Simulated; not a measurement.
# BrS2Ga2, LDA: a self-consistent calculation at fixed positions

Program: an electronic-structure code (development build), plane waves with its own PAW datasets. The cell is a crystal's, with a point defect. It was generated, and needn't be a real material.

## Input

Lengths are in Å, energies in eV and positions fractional. Keys for the starting density, mixing and convergence are left out.

```yaml
crystal:
  lattice:
    - [4.02346, 0.124253, -0.090317]
    - [0.124253, 4.077415, 0.06938]
    - [-0.157885, 0.121285, 7.188757]
  atoms:
    - { symbol: Br, position: [0.232958, 0.787329, 0.992138] }
    - { symbol: S, position: [0.25627, 0.246397, 0.649426] }
    - { symbol: S, position: [0.772842, 0.749183, 0.359386] }
    - { symbol: Ga, position: [0.23119, 0.241489, 0.230197] }
    - { symbol: Ga, position: [0.749431, 0.748511, 0.774645] }
kpoints:
  mp_grid: { grid: [5, 5, 3], shift: [0.0, 0.0, 0.0] }
magnetization:
  spin_polarized: false
scf:
  occupations: { method: tetrahedron }
  lower_state_search: "off"
hamiltonian:
  pseudopotentials: { kind: paw }
  xc: lda
basis:
  ecutwfc: 420
```

## Result

- Free energy: -11845.1902 eV per cell, -2369.0380 eV per atom (its zero depends on the PAW datasets)
- Valence electrons: 45
- k-points at the start of the run: 38
- Spin: not polarised

Electrons near each atom are the smooth valence density's integral over a sphere (radii in Å: Br 1.40, S 1.32, Ga 1.40). The spheres may overlap, only waves up to 11 Å⁻¹ are summed, and the values aren't ionic charges.

| Atom | Electrons |
|---|---|
| Br 1 | 6.14 |
| S 2 | 4.98 |
| S 3 | 4.96 |
| Ga 4 | 11.62 |
| Ga 5 | 11.69 |

Long-wave Fourier components of the smooth valence density, as its integral over the cell times exp(-iG·r), in electrons:

| h k l | d, Å | Re | Im |
|---|---|---|---|
| 0 0 1 | 7.180 | 2.73 | 0.41 |
| 0 1 0 | 4.070 | 1.50 | 4.17 |
| 1 0 0 | 4.015 | 1.99 | -4.18 |
| 0 1 1 | 3.596 | -13.4 | 3.26 |
| 0 0 2 | 3.590 | -17.0 | 1.03 |
| 1 0 -1 | 3.575 | 14.2 | -1.84 |
| 0 1 -1 | 3.487 | 15.0 | 4.11 |
| 1 0 1 | 3.437 | -13.5 | -4.94 |
| 1 1 0 | 2.952 | -19.9 | -1.59 |
| 1 -1 0 | 2.773 | 19.3 | -0.77 |
| 0 1 2 | 2.742 | -8.91 | 2.53 |
| 1 0 -2 | 2.739 | 7.84 | -2.20 |
| 1 1 -1 | 2.737 | 3.57 | -0.61 |
| 1 1 1 | 2.723 | 1.30 | -0.74 |

This state isn't known to be the ground state.
